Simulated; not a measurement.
# N2Zn2Li2, r2SCAN: a self-consistent calculation at fixed positions

Program: an electronic-structure code (development build), plane waves with its own PAW datasets. The cell is disordered. It was generated, and needn't be a real material.

## Input

Lengths are in Å, energies in eV and positions fractional. Keys for the starting density, mixing and convergence are left out.

```yaml
crystal:
  lattice:
    - [5.10209, 0.535123, 0.04538]
    - [0.379017, 3.378647, -0.08581]
    - [-0.546059, -0.524877, 3.752383]
  atoms:
    - { symbol: "N", position: [0.775517, 0.37185, 0.568174] }
    - { symbol: "N", position: [0.920865, 0.091942, 0.181015] }
    - { symbol: Zn, position: [0.996822, 0.822563, 0.671983] }
    - { symbol: Zn, position: [0.224586, 0.389213, 0.155167] }
    - { symbol: Li, position: [0.449183, 0.042132, 0.642234] }
    - { symbol: Li, position: [0.629075, 0.623213, 0.107261] }
kpoints:
  mp_grid: { grid: [4, 6, 5], shift: [0.5, 0.5, 0.0] }
magnetization:
  spin_polarized: false
scf:
  occupations: { method: fermi_dirac }
  lower_state_search: "off"
hamiltonian:
  pseudopotentials: { kind: paw }
  xc: r2scan
basis:
  ecutwfc: 500
```

## Result

- Free energy: -7828.5259 eV per cell, -1304.7543 eV per atom (its zero depends on the PAW datasets)
- Energy extrapolated to zero smearing: -7828.5101 eV per cell
- Valence electrons: 40
- k-points at the start of the run: 60
- Spin: not polarised

Electrons near each atom are the smooth valence density's integral over a sphere (radii in Å: N 1.02, Zn 1.40, Li 1.40). The spheres may overlap, only waves up to 11 Å⁻¹ are summed, and the values aren't ionic charges.

| Atom | Electrons |
|---|---|
| N 1 | 4.73 |
| N 2 | 4.74 |
| Zn 3 | 11.81 |
| Zn 4 | 11.46 |
| Li 5 | 2.92 |
| Li 6 | 3.18 |

Long-wave Fourier components of the smooth valence density, as the integral over the cell of the density times exp(-iG·r), in electrons:

| h k l | d, Å | Re | Im |
|---|---|---|---|
| 1 0 0 | 4.979 | 12.5 | -2.64 |
| 0 0 1 | 3.743 | -0.69 | -1.07 |
| 0 1 0 | 3.284 | -2.04 | -1.49 |
| 1 0 -1 | 3.171 | 3.47 | -9.28 |
| 1 1 0 | 3.023 | 0.83 | 8.37 |
| 1 0 1 | 2.840 | -7.75 | -2.22 |
| 0 1 -1 | 2.676 | 5.84 | -10.6 |
| 1 1 -1 | 2.634 | -1.90 | -4.23 |
| 1 -1 0 | 2.526 | 6.75 | -0.45 |
| 2 0 0 | 2.489 | 0.41 | 0.48 |
| 0 1 1 | 2.303 | -12.6 | 3.04 |
| 2 1 0 | 2.199 | 13.1 | 15.7 |
| 2 0 -1 | 2.191 | -2.94 | -13.1 |
| 1 -1 1 | 2.152 | 17.7 | 4.68 |

This state isn't known to be the ground state.
